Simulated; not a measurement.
# Ag2InLa, PBE: a self-consistent calculation at fixed positions

Program: an electronic-structure code (development build), plane waves with its own PAW datasets. The cell is disordered. It was generated, and needn't be a real material.

## Input

Lengths are in Å, energies in eV and positions fractional. Keys for the starting density, mixing and convergence are left out.

```yaml
crystal:
  lattice:
    - [4.862642, 0.232151, -0.398587]
    - [0.057961, 5.091327, 0.626245]
    - [-1.432669, -0.106426, 3.96455]
  atoms:
    - { symbol: Ag, position: [0.830787, 0.35607, 0.810665] }
    - { symbol: Ag, position: [0.845621, 0.021118, 0.335113] }
    - { symbol: In, position: [0.42813, 0.020561, 0.567934] }
    - { symbol: La, position: [0.406291, 0.602764, 0.090549] }
kpoints:
  mp_grid: { grid: [4, 4, 5], shift: [0.0, 0.0, 0.0] }
magnetization:
  spin_polarized: false
scf:
  occupations: { method: fermi_dirac }
  lower_state_search: "off"
hamiltonian:
  pseudopotentials: { kind: paw }
  xc: pbe
basis:
  ecutwfc: 420
```

## Result

- Free energy: -27028.5316 eV per cell, -6757.1329 eV per atom (its zero depends on the PAW datasets)
- Energy extrapolated to zero smearing: -27028.4914 eV per cell
- Valence electrons: 62
- k-points at the start of the run: 42
- Spin: not polarised

Electrons near each atom are the smooth valence density's integral over a sphere (radii in Å: Ag 1.40, In 1.40, La 1.40). The spheres may overlap, only waves up to 11 Å⁻¹ are summed, and the values aren't ionic charges.

| Atom | Electrons |
|---|---|
| Ag 1 | 18.24 |
| Ag 2 | 18.25 |
| In 3 | 11.74 |
| La 4 | 8.29 |

Long-wave Fourier components of the smooth valence density, as the integral over the cell of the density times exp(-iG·r), in electrons:

| h k l | d, Å | Re | Im |
|---|---|---|---|
| 0 1 0 | 5.089 | 10.6 | -11.8 |
| 1 0 0 | 4.422 | 1.98 | 18.5 |
| 0 0 1 | 3.808 | -5.58 | 1.73 |
| 1 0 -1 | 3.781 | 3.43 | 1.00 |
| 1 1 0 | 3.503 | 11.6 | -5.57 |
| 0 1 1 | 3.236 | -9.99 | -13.6 |
| 1 -1 0 | 3.194 | -12.3 | 9.44 |
| 1 -1 -1 | 3.090 | -16.3 | 20.7 |
| 1 1 -1 | 2.984 | -12.4 | 0.71 |
| 0 1 -1 | 2.891 | -27.2 | 12.9 |
| 0 2 0 | 2.545 | 15.0 | 3.43 |
| 1 0 1 | 2.424 | 1.25 | -1.26 |
| 2 0 -1 | 2.403 | -2.13 | -3.04 |
| 1 1 1 | 2.303 | 20.4 | -11.1 |

This state isn't known to be the ground state.
